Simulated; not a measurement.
# SmIn3, PBE: a self-consistent calculation at fixed positions

Program: an electronic-structure code (development build), plane waves with its own PAW datasets. The cell matches entry 1539321 of the Crystallography Open Database, at 1.033 times its volume per atom.

## Input

Lengths are in Å, energies in eV and positions fractional. Keys for the starting density, mixing and convergence are left out.

```yaml
crystal:
  lattice:
    - [4.670672, 0.0, 0.0]
    - [0.0, 4.670672, 0.0]
    - [0.0, 0.0, 4.670672]
  atoms:
    - { symbol: Sm, position: [0.0, 0.0, 0.0] }
    - { symbol: In, position: [0.0, 0.5, 0.5] }
    - { symbol: In, position: [0.5, 0.0, 0.5] }
    - { symbol: In, position: [0.5, 0.5, 0.0] }
kpoints:
  mp_grid: { grid: [4, 4, 4], shift: [0.0, 0.0, 0.0] }
magnetization:
  spin_polarized: false
scf:
  occupations: { method: fermi_dirac }
  lower_state_search: "off"
hamiltonian:
  pseudopotentials: { kind: paw }
  xc: pbe
basis:
  ecutwfc: 420
```

## Result

- Free energy: -25035.4601 eV per cell, -6258.8650 eV per atom (its zero depends on the PAW datasets)
- Energy extrapolated to zero smearing: -25035.0633 eV per cell
- Valence electrons: 55
- k-points at the start of the run: 10
- Spin: not polarised

Electrons near each atom are the smooth valence density's integral over a sphere (radii in Å: Sm 1.40, In 1.40). The spheres may overlap, only waves up to 11 Å⁻¹ are summed, and the values aren't ionic charges.

| Atom | Electrons |
|---|---|
| Sm 1 | 13.73 |
| In 2 | 11.46 |
| In 3 | 11.46 |
| In 4 | 11.46 |

Long-wave Fourier components of the smooth valence density, as its integral over the cell times exp(-iG·r), in electrons:

| h k l | d, Å | Re | Im |
|---|---|---|---|
| 0 0 1 | 4.671 | 1.89 | 0.00 |
| 0 1 0 | 4.671 | 1.89 | 0.00 |
| 1 0 0 | 4.671 | 1.89 | 0.00 |
| 0 1 1 | 3.303 | 1.19 | 0.00 |
| 0 1 -1 | 3.303 | 1.19 | 0.00 |
| 1 0 1 | 3.303 | 1.19 | 0.00 |
| 1 0 -1 | 3.303 | 1.19 | 0.00 |
| 1 1 0 | 3.303 | 1.19 | 0.00 |
| 1 -1 0 | 3.303 | 1.19 | 0.00 |
| 1 1 1 | 2.697 | 28.1 | 0.00 |
| 1 1 -1 | 2.697 | 28.1 | 0.00 |
| 1 -1 1 | 2.697 | 28.1 | 0.00 |
| 1 -1 -1 | 2.697 | 28.1 | 0.00 |
| 0 0 2 | 2.335 | 23.9 | 0.00 |

This state isn't known to be the ground state.
